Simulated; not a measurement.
# Ni2, r2SCANh: a self-consistent calculation at fixed positions

Program: an electronic-structure code (development build), plane waves with its own PAW datasets. The cell is a crystal's, with a point defect. It was generated, and needn't be a real material.

## Input

Lengths are in Å, energies in eV and positions fractional. Keys for the starting density, mixing and convergence are left out.

```yaml
crystal:
  lattice:
    - [2.826422, -0.015382, -0.021195]
    - [-1.426532, 2.496542, 0.019002]
    - [-0.034547, 0.015818, 4.639281]
  atoms:
    - { symbol: Ni, position: [0.32827, 0.674215, 0.273806], spin: 2.0 }
    - { symbol: Ni, position: [0.641398, 0.307314, 0.787175], spin: 2.0 }
kpoints:
  mp_grid: { grid: [7, 7, 4], shift: [0, 0, 0] }
magnetization:
  spin_polarized: true
scf:
  occupations: { method: gaussian, width: 0.0677 }
hamiltonian:
  pseudopotentials: { kind: paw }
  xc: r2scanh
basis:
  ecutwfc: 500
```

## Result

- Free energy: -11686.6421 eV per cell, -5843.3211 eV per atom (its zero depends on the PAW datasets)
- Energy extrapolated to zero smearing: -11686.6420 eV per cell
- Valence electrons: 36
- k-points at the start of the run: 99
- Spin: collinear
- Total spin moment of the cell: about 2.1 μB

Electrons near each atom are the smooth valence density's integral over a sphere (radii in Å: Ni 1.38). The spheres may overlap, only waves up to 11 Å⁻¹ are summed, and the values aren't ionic charges. The spin moments are the program's own, from other spheres that don't overlap.

| Atom | Electrons | Spin moment, μB |
|---|---|---|
| Ni 1 | 17.02 | 1.16 |
| Ni 2 | 17.02 | 1.16 |

Long-wave Fourier components of the smooth valence density, as its integral over the cell times exp(-iG·r), in electrons:

| h k l | d, Å | Re | Im |
|---|---|---|---|
| 0 0 1 | 4.639 | 1.31 | -0.26 |
| 0 1 0 | 2.489 | -9.88 | -0.57 |
| 1 -1 0 | 2.469 | -13.1 | -0.49 |
| 1 0 0 | 2.446 | -13.3 | -1.27 |
| 0 0 2 | 2.319 | -21.6 | 8.69 |
| 0 1 1 | 2.199 | 20.0 | -2.69 |
| 1 -1 -1 | 2.194 | -19.1 | -4.46 |
| 0 1 -1 | 2.187 | -20.1 | -5.13 |
| 1 0 -1 | 2.172 | 17.3 | 5.11 |
| 1 -1 1 | 2.165 | 18.1 | -2.81 |
| 1 0 1 | 2.155 | -18.9 | 1.82 |
| 1 -1 -2 | 1.704 | 7.76 | 3.47 |
| 0 1 2 | 1.702 | 8.34 | -2.81 |
| 1 0 -2 | 1.691 | 10.0 | 5.19 |

This state isn't known to be the ground state.
